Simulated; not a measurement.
# Ba2I2F2, a composed functional: a self-consistent calculation at fixed positions

Program: an electronic-structure code (development build), plane waves with its own PAW datasets. The cell matches entry 9011175 of the Crystallography Open Database, at 1.026 times its volume per atom.

## Input

Lengths are in Å, energies in eV and positions fractional. Keys for the starting density, mixing and convergence are left out.

```yaml
crystal:
  lattice:
    - [4.694543, 0.0, 0.0]
    - [0.0, 4.694543, 0.0]
    - [0.0, 0.0, 8.031361]
  atoms:
    - { symbol: Ba, position: [0.25, 0.25, 0.1704] }
    - { symbol: Ba, position: [0.75, 0.75, 0.8296] }
    - { symbol: I, position: [0.25, 0.25, 0.6522] }
    - { symbol: I, position: [0.75, 0.75, 0.3478] }
    - { symbol: F, position: [0.75, 0.25, 0.0] }
    - { symbol: F, position: [0.25, 0.75, 0.0] }
kpoints:
  mp_grid: { grid: [4, 4, 3], shift: [0.5, 0.5, 0.0] }
magnetization:
  spin_polarized: false
scf:
  occupations: { method: fermi_dirac }
  lower_state_search: "off"
hamiltonian:
  pseudopotentials: { kind: paw }
  xc:
    exchange: { pbe: { weight: 1.0, kappa: 0.467, mu: 0.2615 } }
    correlation: lda
basis:
  ecutwfc: 420
```

## Result

- Free energy: -28914.1908 eV per cell, -4819.0318 eV per atom (its zero depends on the PAW datasets)
- Energy extrapolated to zero smearing: -28914.1908 eV per cell
- Valence electrons: 68
- k-points at the start of the run: 6
- Spin: not polarised

Electrons near each atom are the smooth valence density's integral over a sphere (radii in Å: Ba 1.40, I 1.40, F 0.96). The spheres may overlap, only waves up to 11 Å⁻¹ are summed, and the values aren't ionic charges.

| Atom | Electrons |
|---|---|
| Ba 1 | 7.32 |
| Ba 2 | 7.32 |
| I 3 | 15.19 |
| I 4 | 15.19 |
| F 5 | 6.71 |
| F 6 | 6.71 |

Long-wave Fourier components of the smooth valence density, as its integral over the cell times exp(-iG·r), in electrons:

| h k l | d, Å | Re | Im |
|---|---|---|---|
| 0 0 1 | 8.031 | 3.47 | 0.00 |
| 0 1 1 | 4.053 | 11.4 | 0.00 |
| 0 1 -1 | 4.053 | -11.4 | 0.00 |
| 1 0 1 | 4.053 | 11.4 | 0.00 |
| 1 0 -1 | 4.053 | -11.4 | 0.00 |
| 0 0 2 | 4.016 | -1.60 | 0.00 |
| 1 1 0 | 3.320 | -18.5 | 0.00 |
| 1 -1 0 | 3.320 | 18.5 | 0.00 |
| 1 1 1 | 3.068 | 19.7 | 0.00 |
| 1 1 -1 | 3.068 | 19.7 | 0.00 |
| 1 -1 1 | 3.068 | -19.7 | 0.00 |
| 1 -1 -1 | 3.068 | -19.7 | 0.00 |
| 0 1 2 | 3.052 | -25.4 | 0.00 |
| 0 1 -2 | 3.052 | 25.4 | 0.00 |

This state isn't known to be the ground state.
